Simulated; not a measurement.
# Te2Tb2, PBE with spin-orbit coupling: a self-consistent calculation at fixed positions

Program: an electronic-structure code (development build), plane waves with its own PAW datasets. The cell is a known structure type with other elements put in, at an estimated volume. It was generated, and needn't be a real material.

## Input

Lengths are in Å, energies in eV and positions fractional. Keys for the starting density, mixing and convergence are left out.

```yaml
crystal:
  lattice:
    - [0.0, 3.158278, 3.158278]
    - [3.158278, 0.0, 3.158278]
    - [6.316556, 6.316556, 0.0]
  atoms:
    - { symbol: Te, position: [0.0, 0.0, 0.0] }
    - { symbol: Te, position: [0.0, 0.0, 0.5] }
    - { symbol: Tb, position: [0.5, 0.5, 0.25], spin: 6, spin_axis: [0.70711, 0.70711, 0.0] }
    - { symbol: Tb, position: [0.5, 0.5, 0.75], spin: -6, spin_axis: [0.70711, 0.70711, 0.0] }
kpoints:
  mp_grid: { grid: [5, 5, 3], shift: [0.0, 0.0, 0.5] }
magnetization:
  noncollinear: true
  spin_orbit: true
scf:
  occupations: { method: gaussian, width: 0.0101 }
hamiltonian:
  pseudopotentials: { kind: paw_fr }
  xc: pbe
basis:
  ecutwfc: 420
```

## Result

- Free energy: -33880.7201 eV per cell, -8470.1800 eV per atom (its zero depends on the PAW datasets)
- Energy extrapolated to zero smearing: -33880.7196 eV per cell
- Valence electrons: 70
- k-points at the start of the run: 24
- Spin: spinor wavefunctions
- Total spin moment of the cell: about (0.0, 0.0, 0.0) μB

Electrons near each atom are the smooth valence density's integral over a sphere (radii in Å: Te 1.40, Tb 1.40). The spheres may overlap, only waves up to 11 Å⁻¹ are summed, and the values aren't ionic charges. The spin moments are the program's own, under a smooth weight round each atom that overlaps its neighbours', so an atom can show some of a neighbour's spin and they needn't add up to the total.

| Atom | Electrons | Spin moment (x, y, z), μB |
|---|---|---|
| Te 1 | 14.26 | 0.00, 0.00, 0.00 |
| Te 2 | 14.26 | 0.00, 0.00, 0.00 |
| Tb 3 | 16.74 | 3.68, 3.68, 1.06 |
| Tb 4 | 16.74 | -3.68, -3.68, -1.06 |

Long-wave Fourier components of the smooth valence density, as its integral over the cell times exp(-iG·r), in electrons:

| h k l | d, Å | Re | Im |
|---|---|---|---|
| 0 0 2 | 3.647 | -4.43 | 0.00 |
| 0 1 0 | 3.647 | -4.43 | 0.00 |
| 1 0 0 | 3.647 | -4.43 | 0.00 |
| 1 1 2 | 3.647 | -4.43 | 0.00 |
| 0 1 2 | 3.158 | 43.6 | 0.00 |
| 1 0 2 | 3.158 | 43.6 | 0.00 |
| 1 1 0 | 3.158 | 43.6 | 0.00 |
| 1 -1 0 | 2.233 | 31.4 | 0.00 |
| 0 1 -2 | 2.233 | 31.4 | 0.00 |
| 1 0 -2 | 2.233 | 31.4 | 0.00 |
| 1 1 4 | 2.233 | 31.5 | 0.00 |
| 1 2 2 | 2.233 | 31.4 | 0.00 |
| 2 1 2 | 2.233 | 31.4 | 0.00 |
| 0 2 2 | 1.905 | -3.38 | 0.00 |

This state isn't known to be the ground state. An open f shell has many self-consistent states, and a run often ends in a higher one.
